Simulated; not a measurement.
# Tl3Mo, r2SCAN with spin-orbit coupling: a self-consistent calculation at fixed positions

Program: an electronic-structure code (development build), plane waves with its own PAW datasets. The cell is a known structure type with other elements put in, at an estimated volume. It was generated, and needn't be a real material.

## Input

Lengths are in Å, energies in eV and positions fractional. Keys for the starting density, mixing and convergence are left out.

```yaml
crystal:
  lattice:
    - [5.045007, 0.0, 0.0]
    - [0.0, 5.045007, 0.0]
    - [0.0, 0.0, 5.045007]
  atoms:
    - { symbol: Tl, position: [0.5, 0.0, 0.0] }
    - { symbol: Tl, position: [0.0, 0.5, 0.0] }
    - { symbol: Tl, position: [0.0, 0.0, 0.5] }
    - { symbol: Mo, position: [0.0, 0.0, 0.0] }
kpoints:
  mp_grid: { grid: [4, 4, 4], shift: [0.5, 0.5, 0.5] }
magnetization:
  noncollinear: true
  spin_orbit: true
scf:
  occupations: { method: fermi_dirac }
hamiltonian:
  pseudopotentials: { kind: paw_fr }
  xc: r2scan
basis:
  ecutwfc: 500
```

## Result

- Free energy: -39235.3858 eV per cell, -9808.8464 eV per atom (its zero depends on the PAW datasets)
- Energy extrapolated to zero smearing: -39235.3744 eV per cell
- Valence electrons: 53
- k-points at the start of the run: 4
- Spin: spinor wavefunctions, with every site's spin moment under 0.01 μB

Electrons near each atom are the smooth valence density's integral over a sphere (radii in Å: Tl 1.40, Mo 1.40). The spheres may overlap, only waves up to 11 Å⁻¹ are summed, and the values aren't ionic charges.

| Atom | Electrons |
|---|---|
| Tl 1 | 11.53 |
| Tl 2 | 11.53 |
| Tl 3 | 11.53 |
| Mo 4 | 13.18 |

Long-wave Fourier components of the smooth valence density, as its integral over the cell times exp(-iG·r), in electrons:

| h k l | d, Å | Re | Im |
|---|---|---|---|
| 0 0 1 | 5.045 | 21.4 | 0.00 |
| 0 1 0 | 5.045 | 21.4 | 0.00 |
| 1 0 0 | 5.045 | 21.4 | 0.00 |
| 0 1 1 | 3.567 | 1.00 | 0.00 |
| 0 1 -1 | 3.567 | 1.00 | 0.00 |
| 1 0 1 | 3.567 | 1.00 | 0.00 |
| 1 0 -1 | 3.567 | 1.00 | 0.00 |
| 1 1 0 | 3.567 | 1.00 | 0.00 |
| 1 -1 0 | 3.567 | 1.00 | 0.00 |
| 1 1 1 | 2.913 | -12.6 | 0.00 |
| 1 1 -1 | 2.913 | -12.6 | 0.00 |
| 1 -1 1 | 2.913 | -12.6 | 0.00 |
| 1 -1 -1 | 2.913 | -12.6 | 0.00 |
| 0 0 2 | 2.522 | 22.9 | 0.00 |

This state isn't known to be the ground state.
